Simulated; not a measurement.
# Zr2Hf2S6, PBE: a self-consistent calculation at fixed positions

Program: an electronic-structure code (development build), plane waves with its own PAW datasets. The cell is a known structure type with other elements put in, at an estimated volume. It was generated, and needn't be a real material.

## Input

Lengths are in Å, energies in eV and positions fractional. Keys for the starting density, mixing and convergence are left out.

```yaml
crystal:
  lattice:
    - [3.642974, 0.0, 0.0]
    - [1.821487, -5.882189, 0.0]
    - [0.0, 0.0, -8.918]
  atoms:
    - { symbol: Zr, position: [0.7484, 0.5032, 0.75] }
    - { symbol: Zr, position: [0.2516, 0.4968, 0.25] }
    - { symbol: Hf, position: [0.0, 0.0, 0.0] }
    - { symbol: Hf, position: [0.0, 0.0, 0.5] }
    - { symbol: S, position: [0.35889, 0.28222, 0.9397] }
    - { symbol: S, position: [0.64111, 0.71778, 0.4397] }
    - { symbol: S, position: [0.64111, 0.71778, 0.0603] }
    - { symbol: S, position: [0.35889, 0.28222, 0.5603] }
    - { symbol: S, position: [0.08026, 0.83948, 0.75] }
    - { symbol: S, position: [0.91974, 0.16052, 0.25] }
kpoints:
  mp_grid: { grid: [5, 3, 2], shift: [0.5, 0.5, 0.0] }
magnetization:
  spin_polarized: false
scf:
  occupations: { method: fermi_dirac }
  lower_state_search: "off"
hamiltonian:
  pseudopotentials: { kind: paw }
  xc: pbe
basis:
  ecutwfc: 420
```

## Result

- Free energy: -45236.1241 eV per cell, -4523.6124 eV per atom (its zero depends on the PAW datasets)
- Energy extrapolated to zero smearing: -45236.0019 eV per cell
- Valence electrons: 112
- k-points at the start of the run: 16
- Spin: not polarised

Electrons near each atom are the smooth valence density's integral over a sphere (radii in Å: Zr 1.40, Hf 1.40, S 1.32). The spheres may overlap, only waves up to 11 Å⁻¹ are summed, and the values aren't ionic charges.

| Atom | Electrons |
|---|---|
| Zr 1 | 9.84 |
| Zr 2 | 9.84 |
| Hf 3 | 24.22 |
| Hf 4 | 24.22 |
| S 5 | 5.48 |
| S 6 | 5.48 |
| S 7 | 5.48 |
| S 8 | 5.48 |
| S 9 | 5.62 |
| S 10 | 5.62 |

Long-wave Fourier components of the smooth valence density, as its integral over the cell times exp(-iG·r), in electrons:

| h k l | d, Å | Re | Im |
|---|---|---|---|
| 0 1 0 | 5.882 | 28.0 | 0.00 |
| 0 1 1 | 4.910 | -1.43 | 0.00 |
| 0 1 -1 | 4.910 | 1.43 | 0.00 |
| 0 0 2 | 4.459 | 29.4 | 0.00 |
| 0 1 2 | 3.553 | 46.7 | 0.00 |
| 0 1 -2 | 3.553 | 46.7 | 0.00 |
| 1 0 0 | 3.480 | 35.3 | 0.00 |
| 1 1 0 | 3.480 | 35.3 | 0.00 |
| 1 0 1 | 3.242 | -6.35 | 0.00 |
| 1 0 -1 | 3.242 | 6.35 | 0.00 |
| 1 1 1 | 3.242 | 6.35 | 0.00 |
| 1 1 -1 | 3.242 | -6.35 | 0.00 |
| 0 2 0 | 2.941 | 34.0 | 0.00 |
| 0 2 1 | 2.793 | -5.02 | 0.00 |

This state isn't known to be the ground state.
